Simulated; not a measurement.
# Fe2Cs2Se10Zr2, PBE: a self-consistent calculation at fixed positions

Program: an electronic-structure code (development build), plane waves with its own PAW datasets. The cell is a known structure type with other elements put in, at an estimated volume. It was generated, and needn't be a real material.

## Input

Lengths are in Å, energies in eV and positions fractional. Keys for the starting density, mixing and convergence are left out.

```yaml
crystal:
  lattice:
    - [3.86815, 0.0, 0.0]
    - [1.934075, -10.309856, 0.0]
    - [0.0, 0.0, -10.252239]
  atoms:
    - { symbol: Fe, position: [0.61876, 0.76248, 0.75] }
    - { symbol: Fe, position: [0.38124, 0.23752, 0.25] }
    - { symbol: Cs, position: [0.83967, 0.32066, 0.75] }
    - { symbol: Cs, position: [0.16033, 0.67934, 0.25] }
    - { symbol: Se, position: [0.20246, 0.59508, 0.86131] }
    - { symbol: Se, position: [0.79754, 0.40492, 0.36131] }
    - { symbol: Se, position: [0.79754, 0.40492, 0.13869] }
    - { symbol: Se, position: [0.20246, 0.59508, 0.63869] }
    - { symbol: Se, position: [0.41471, 0.17058, 0.98492] }
    - { symbol: Se, position: [0.58529, 0.82942, 0.48492] }
    - { symbol: Se, position: [0.58529, 0.82942, 0.01508] }
    - { symbol: Se, position: [0.41471, 0.17058, 0.51508] }
    - { symbol: Se, position: [0.02047, 0.95906, 0.75] }
    - { symbol: Se, position: [0.97953, 0.04094, 0.25] }
    - { symbol: Zr, position: [0.0, 0.0, 0.0] }
    - { symbol: Zr, position: [0.0, 0.0, 0.5] }
kpoints:
  mp_grid: { grid: [5, 2, 2], shift: [0.0, 0.5, 0.5] }
magnetization:
  spin_polarized: false
scf:
  occupations: { method: fermi_dirac, width: 0.0941 }
  lower_state_search: "off"
hamiltonian:
  pseudopotentials: { kind: paw }
  xc: pbe
basis:
  ecutwfc: 420
```

## Result

- Free energy: -83367.7860 eV per cell, -5210.4866 eV per atom (its zero depends on the PAW datasets)
- Energy extrapolated to zero smearing: -83367.4508 eV per cell
- Valence electrons: 234
- k-points at the start of the run: 5
- Spin: not polarised

Electrons near each atom are the smooth valence density's integral over a sphere (radii in Å: Fe 1.40, Cs 1.40, Se 1.40, Zr 1.40). The spheres may overlap, only waves up to 11 Å⁻¹ are summed, and the values aren't ionic charges.

| Atom | Electrons |
|---|---|
| Fe 1 | 15.05 |
| Fe 2 | 15.05 |
| Cs 3 | 6.71 |
| Cs 4 | 6.71 |
| Se 5 | 14.94 |
| Se 6 | 14.94 |
| Se 7 | 14.94 |
| Se 8 | 14.94 |
| Se 9 | 15.14 |
| Se 10 | 15.14 |
| Se 11 | 15.14 |
| Se 12 | 15.14 |
| Se 13 | 15.11 |
| Se 14 | 15.11 |
| Zr 15 | 10.14 |
| Zr 16 | 10.14 |

Long-wave Fourier components of the smooth valence density, as its integral over the cell times exp(-iG·r), in electrons:

| h k l | d, Å | Re | Im |
|---|---|---|---|
| 0 1 0 | 10.310 | 26.2 | 0.00 |
| 0 1 1 | 7.270 | -44.8 | 0.00 |
| 0 1 -1 | 7.270 | 44.8 | 0.00 |
| 0 2 0 | 5.155 | -2.84 | 0.00 |
| 0 0 2 | 5.126 | -4.46 | 0.00 |
| 0 2 1 | 4.606 | 16.4 | 0.00 |
| 0 2 -1 | 4.606 | -16.4 | 0.00 |
| 0 1 2 | 4.590 | 26.3 | 0.00 |
| 0 1 -2 | 4.590 | 26.3 | 0.00 |
| 1 0 0 | 3.802 | -3.00 | 0.00 |
| 1 1 0 | 3.802 | -3.00 | 0.00 |
| 0 2 2 | 3.635 | -6.01 | 0.00 |
| 0 2 -2 | 3.635 | -6.01 | 0.00 |
| 1 0 1 | 3.565 | 16.8 | 0.00 |

This state isn't known to be the ground state.
